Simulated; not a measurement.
# LaMg3, a composed functional with spin-orbit coupling: a self-consistent calculation at fixed positions

Program: an electronic-structure code (development build), plane waves with its own PAW datasets. The cell is a known structure type with other elements put in, at an estimated volume. It was generated, and needn't be a real material.

## Input

Lengths are in Å, energies in eV and positions fractional. Keys for the starting density, mixing and convergence are left out.

```yaml
crystal:
  lattice:
    - [0.0, 3.719912, 3.719912]
    - [3.719912, 0.0, 3.719912]
    - [3.719912, 3.719912, 0.0]
  atoms:
    - { symbol: La, position: [0.0, 0.0, 0.0] }
    - { symbol: Mg, position: [0.5, 0.5, 0.5] }
    - { symbol: Mg, position: [0.25, 0.25, 0.25] }
    - { symbol: Mg, position: [0.75, 0.75, 0.75] }
kpoints:
  mp_grid: { grid: [3, 3, 3], shift: [0, 0, 0] }
magnetization:
  noncollinear: true
  spin_orbit: true
scf:
  occupations: { method: fermi_dirac, width: 0.0121 }
hamiltonian:
  pseudopotentials: { kind: paw_fr }
  xc:
    exchange: pbe
    correlation: pbe
    exx: { coeff: 0.259, omega: 0.325 }
basis:
  ecutwfc: 420
```

## Result

The hybrid ran on the mesh above. Its free energy and density were then corrected to a 4×4×4 mesh, by adding the change that a PBE run showed between the two meshes.

- Free energy: -12025.9107 eV per cell, -3006.4777 eV per atom (its zero depends on the PAW datasets)
- Valence electrons: 41
- k-points at the start of the run: 4
- Spin: spinor wavefunctions, with every site's spin moment under 0.01 μB

Electrons near each atom are the smooth valence density's integral over a sphere (radii in Å: La 1.40, Mg 1.40). The spheres may overlap, only waves up to 11 Å⁻¹ are summed, and the values aren't ionic charges.

| Atom | Electrons |
|---|---|
| La 1 | 8.25 |
| Mg 2 | 8.85 |
| Mg 3 | 8.96 |
| Mg 4 | 8.96 |

Long-wave Fourier components of the smooth valence density, as its integral over the cell times exp(-iG·r), in electrons:

| h k l | d, Å | Re | Im |
|---|---|---|---|
| 0 0 1 | 4.295 | -1.85 | 0.00 |
| 0 1 0 | 4.295 | -1.85 | 0.00 |
| 1 0 0 | 4.295 | -1.85 | 0.00 |
| 1 1 1 | 4.295 | -1.85 | 0.00 |
| 0 1 1 | 3.720 | -2.38 | 0.00 |
| 1 0 1 | 3.720 | -2.38 | 0.00 |
| 1 1 0 | 3.720 | -2.38 | 0.00 |
| 0 1 -1 | 2.630 | 22.9 | 0.00 |
| 1 0 -1 | 2.630 | 22.9 | 0.00 |
| 1 1 2 | 2.630 | 22.9 | 0.00 |
| 1 2 1 | 2.630 | 22.9 | 0.00 |
| 1 -1 0 | 2.630 | 22.9 | 0.00 |
| 2 1 1 | 2.630 | 22.9 | 0.00 |
| 0 1 2 | 2.243 | -4.00 | 0.00 |

This state isn't known to be the ground state.
